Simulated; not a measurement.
# NaZn4As3, r2SCAN: a self-consistent calculation at fixed positions

Program: an electronic-structure code (development build), plane waves with its own PAW datasets. The cell matches entry 4326072 of the Crystallography Open Database, at 0.979 times its volume per atom.

## Input

Lengths are in Å, energies in eV and positions fractional. Keys for the starting density, mixing and convergence are left out.

```yaml
crystal:
  lattice:
    - [2.070288, 3.585837, 0.0]
    - [-2.070288, 3.585837, 0.0]
    - [0.0, -2.390558, 10.877605]
  atoms:
    - { symbol: Na, position: [0.5, 0.5, 0.5] }
    - { symbol: Zn, position: [0.09206, 0.09206, 0.27618] }
    - { symbol: Zn, position: [0.90794, 0.90794, 0.72382] }
    - { symbol: Zn, position: [0.3006, 0.3006, 0.9018] }
    - { symbol: Zn, position: [0.6994, 0.6994, 0.0982] }
    - { symbol: As, position: [0.22599, 0.22599, 0.67797] }
    - { symbol: As, position: [0.77401, 0.77401, 0.32203] }
    - { symbol: As, position: [0.0, 0.0, 0.0] }
kpoints:
  mp_grid: { grid: [5, 5, 2], shift: [0.0, 0.0, 0.5] }
magnetization:
  spin_polarized: false
scf:
  occupations: { method: fermi_dirac }
  lower_state_search: "off"
hamiltonian:
  pseudopotentials: { kind: paw }
  xc: r2scan
basis:
  ecutwfc: 500
```

## Result

- Free energy: -29387.7904 eV per cell, -3673.4738 eV per atom (its zero depends on the PAW datasets)
- Energy extrapolated to zero smearing: -29387.7845 eV per cell
- Valence electrons: 102
- k-points at the start of the run: 15
- Spin: not polarised

Electrons near each atom are the smooth valence density's integral over a sphere (radii in Å: Na 1.40, Zn 1.40, As 1.40). The spheres may overlap, only waves up to 11 Å⁻¹ are summed, and the values aren't ionic charges.

| Atom | Electrons |
|---|---|
| Na 1 | 8.30 |
| Zn 2 | 11.33 |
| Zn 3 | 11.33 |
| Zn 4 | 11.26 |
| Zn 5 | 11.26 |
| As 6 | 14.32 |
| As 7 | 14.32 |
| As 8 | 14.29 |

Long-wave Fourier components of the smooth valence density, as its integral over the cell times exp(-iG·r), in electrons:

| h k l | d, Å | Re | Im |
|---|---|---|---|
| 0 0 1 | 10.878 | 8.21 | 0.00 |
| 0 0 2 | 5.439 | -8.25 | 0.00 |
| 0 0 3 | 3.626 | 30.0 | 0.00 |
| 0 1 0 | 3.564 | 17.1 | 0.00 |
| 1 0 0 | 3.564 | 17.1 | 0.00 |
| 1 1 -1 | 3.564 | 17.1 | 0.00 |
| 0 1 -1 | 3.502 | -10.4 | 0.00 |
| 1 0 -1 | 3.502 | -10.4 | 0.00 |
| 1 1 0 | 3.502 | -10.4 | 0.00 |
| 0 1 1 | 3.283 | 28.5 | 0.00 |
| 1 0 1 | 3.283 | 28.5 | 0.00 |
| 1 1 -2 | 3.283 | 28.5 | 0.00 |
| 0 1 -2 | 3.143 | -16.0 | 0.00 |
| 1 0 -2 | 3.143 | -16.0 | 0.00 |

This state isn't known to be the ground state.
